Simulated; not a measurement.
# Pt4In4Zr4, PBE: a self-consistent calculation at fixed positions

Program: an electronic-structure code (development build), plane waves with its own PAW datasets. The cell is a known structure type with other elements put in, at an estimated volume. It was generated, and needn't be a real material.

## Input

Lengths are in Å, energies in eV and positions fractional. Keys for the starting density, mixing and convergence are left out.

```yaml
crystal:
  lattice:
    - [6.910118, 0.0, 0.0]
    - [0.0, 4.149868, 0.0]
    - [0.0, 0.0, 7.931449]
  atoms:
    - { symbol: Pt, position: [0.2702, 0.25, 0.3759] }
    - { symbol: Pt, position: [0.2298, 0.75, 0.8759] }
    - { symbol: Pt, position: [0.7702, 0.25, 0.1241] }
    - { symbol: Pt, position: [0.7298, 0.75, 0.6241] }
    - { symbol: In, position: [0.1484, 0.25, 0.065] }
    - { symbol: In, position: [0.3516, 0.75, 0.565] }
    - { symbol: In, position: [0.6484, 0.25, 0.435] }
    - { symbol: In, position: [0.8516, 0.75, 0.935] }
    - { symbol: Zr, position: [0.0291, 0.25, 0.6787] }
    - { symbol: Zr, position: [0.4709, 0.75, 0.1787] }
    - { symbol: Zr, position: [0.5291, 0.25, 0.8213] }
    - { symbol: Zr, position: [0.9709, 0.75, 0.3213] }
kpoints:
  mp_grid: { grid: [3, 4, 3], shift: [0.0, 0.5, 0.0] }
magnetization:
  spin_polarized: false
scf:
  occupations: { method: fermi_dirac }
  lower_state_search: "off"
hamiltonian:
  pseudopotentials: { kind: paw }
  xc: pbe
basis:
  ecutwfc: 420
```

## Result

- Free energy: -89226.1105 eV per cell, -7435.5092 eV per atom (its zero depends on the PAW datasets)
- Energy extrapolated to zero smearing: -89225.9557 eV per cell
- Valence electrons: 172
- k-points at the start of the run: 8
- Spin: not polarised

Electrons near each atom are the smooth valence density's integral over a sphere (radii in Å: Pt 1.40, In 1.40, Zr 1.40). The spheres may overlap, only waves up to 11 Å⁻¹ are summed, and the values aren't ionic charges.

| Atom | Electrons |
|---|---|
| Pt 1 | 17.26 |
| Pt 2 | 17.26 |
| Pt 3 | 17.26 |
| Pt 4 | 17.26 |
| In 5 | 11.89 |
| In 6 | 11.89 |
| In 7 | 11.89 |
| In 8 | 11.89 |
| Zr 9 | 9.92 |
| Zr 10 | 9.92 |
| Zr 11 | 9.92 |
| Zr 12 | 9.92 |

Long-wave Fourier components of the smooth valence density, as its integral over the cell times exp(-iG·r), in electrons:

| h k l | d, Å | Re | Im |
|---|---|---|---|
| 1 0 1 | 5.210 | 12.9 | 0.00 |
| 1 0 -1 | 5.210 | 12.9 | 0.00 |
| 0 0 2 | 3.966 | 6.80 | 0.00 |
| 0 1 1 | 3.677 | -24.0 | 0.00 |
| 0 1 -1 | 3.677 | 24.0 | 0.00 |
| 2 0 0 | 3.455 | -31.7 | 0.00 |
| 1 0 2 | 3.439 | 24.8 | 0.00 |
| 1 0 -2 | 3.439 | -24.8 | 0.00 |
| 1 1 1 | 3.246 | 11.0 | 0.00 |
| 1 1 -1 | 3.246 | 11.0 | 0.00 |
| 1 -1 1 | 3.246 | -11.0 | 0.00 |
| 1 -1 -1 | 3.246 | -11.0 | 0.00 |
| 2 0 1 | 3.168 | 4.13 | 0.00 |
| 2 0 -1 | 3.168 | -4.13 | 0.00 |

This state isn't known to be the ground state.
